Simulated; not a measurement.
# Tl2S4Cr2GaBaGeH, RPBE: a self-consistent calculation at fixed positions

Program: an electronic-structure code (development build), plane waves with its own PAW datasets. The cell is a stack of two films. It was generated, and needn't be a real material.

## Input

Lengths are in Å, energies in eV and positions fractional. Keys for the starting density, mixing and convergence are left out.

```yaml
crystal:
  lattice:
    - [7.418523, -0.010949, 0.010456]
    - [-0.395342, -5.556032, -0.009296]
    - [0.008868, 0.009899, 6.313797]
  atoms:
    - { symbol: Tl, position: [0.943124, 0.537088, 0.252932] }
    - { symbol: Tl, position: [0.99606, 0.052921, 0.517811] }
    - { symbol: S, position: [0.590093, 0.634365, 0.032185] }
    - { symbol: S, position: [0.645185, 0.152434, 0.338691] }
    - { symbol: Cr, position: [0.410048, 0.954704, 0.106464] }
    - { symbol: Cr, position: [0.484176, 0.45336, 0.374517] }
    - { symbol: S, position: [0.256525, 0.239806, 0.113952] }
    - { symbol: S, position: [0.321032, 0.743947, 0.438926] }
    - { symbol: Ga, position: [0.617109, 0.262658, 0.790459] }
    - { symbol: Ba, position: [0.93295, 0.729021, 0.78967] }
    - { symbol: Ge, position: [0.262834, 0.183966, 0.776019] }
    - { symbol: H, position: [0.61412, 0.603521, 0.781396] }
kpoints:
  mp_grid: { grid: [3, 3, 3], shift: [0.5, 0.5, 0.5] }
magnetization:
  spin_polarized: false
scf:
  occupations: { method: fermi_dirac }
  lower_state_search: "off"
hamiltonian:
  pseudopotentials: { kind: paw }
  xc: rpbe
basis:
  ecutwfc: 420
```

## Result

- Free energy: -47365.0465 eV per cell, -3947.0872 eV per atom (its zero depends on the PAW datasets)
- Energy extrapolated to zero smearing: -47364.8465 eV per cell
- Valence electrons: 116
- k-points at the start of the run: 14
- Spin: not polarised

Electrons near each atom are the smooth valence density's integral over a sphere (radii in Å: Tl 1.40, S 1.32, Cr 1.40, Ga 1.40, Ba 1.40, Ge 1.40, H 0.66). The spheres may overlap, only waves up to 11 Å⁻¹ are summed, and the values aren't ionic charges.

| Atom | Electrons |
|---|---|
| Tl 1 | 11.27 |
| Tl 2 | 11.52 |
| S 3 | 5.49 |
| S 4 | 5.41 |
| Cr 5 | 13.66 |
| Cr 6 | 13.58 |
| S 7 | 5.70 |
| S 8 | 5.40 |
| Ga 9 | 11.88 |
| Ba 10 | 7.57 |
| Ge 11 | 13.11 |
| H 12 | 0.66 |

Long-wave Fourier components of the smooth valence density, as its integral over the cell times exp(-iG·r), in electrons:

| h k l | d, Å | Re | Im |
|---|---|---|---|
| 1 0 0 | 7.401 | -15.1 | -7.83 |
| 0 0 1 | 6.314 | -1.81 | -4.91 |
| 0 1 0 | 5.557 | 1.95 | -16.6 |
| 1 0 1 | 4.809 | -11.7 | 3.27 |
| 1 0 -1 | 4.797 | -10.3 | -8.97 |
| 1 -1 0 | 4.600 | 7.64 | -24.9 |
| 1 1 0 | 4.302 | -1.65 | -2.43 |
| 0 1 -1 | 4.178 | -9.23 | -9.02 |
| 0 1 1 | 4.165 | 17.8 | 14.3 |
| 1 -1 1 | 3.725 | -2.48 | 5.02 |
| 1 -1 -1 | 3.710 | -21.2 | -21.9 |
| 2 0 0 | 3.700 | 17.9 | 8.58 |
| 1 1 -1 | 3.557 | -18.3 | -9.86 |
| 1 1 1 | 3.554 | -32.7 | -6.81 |

This state isn't known to be the ground state.
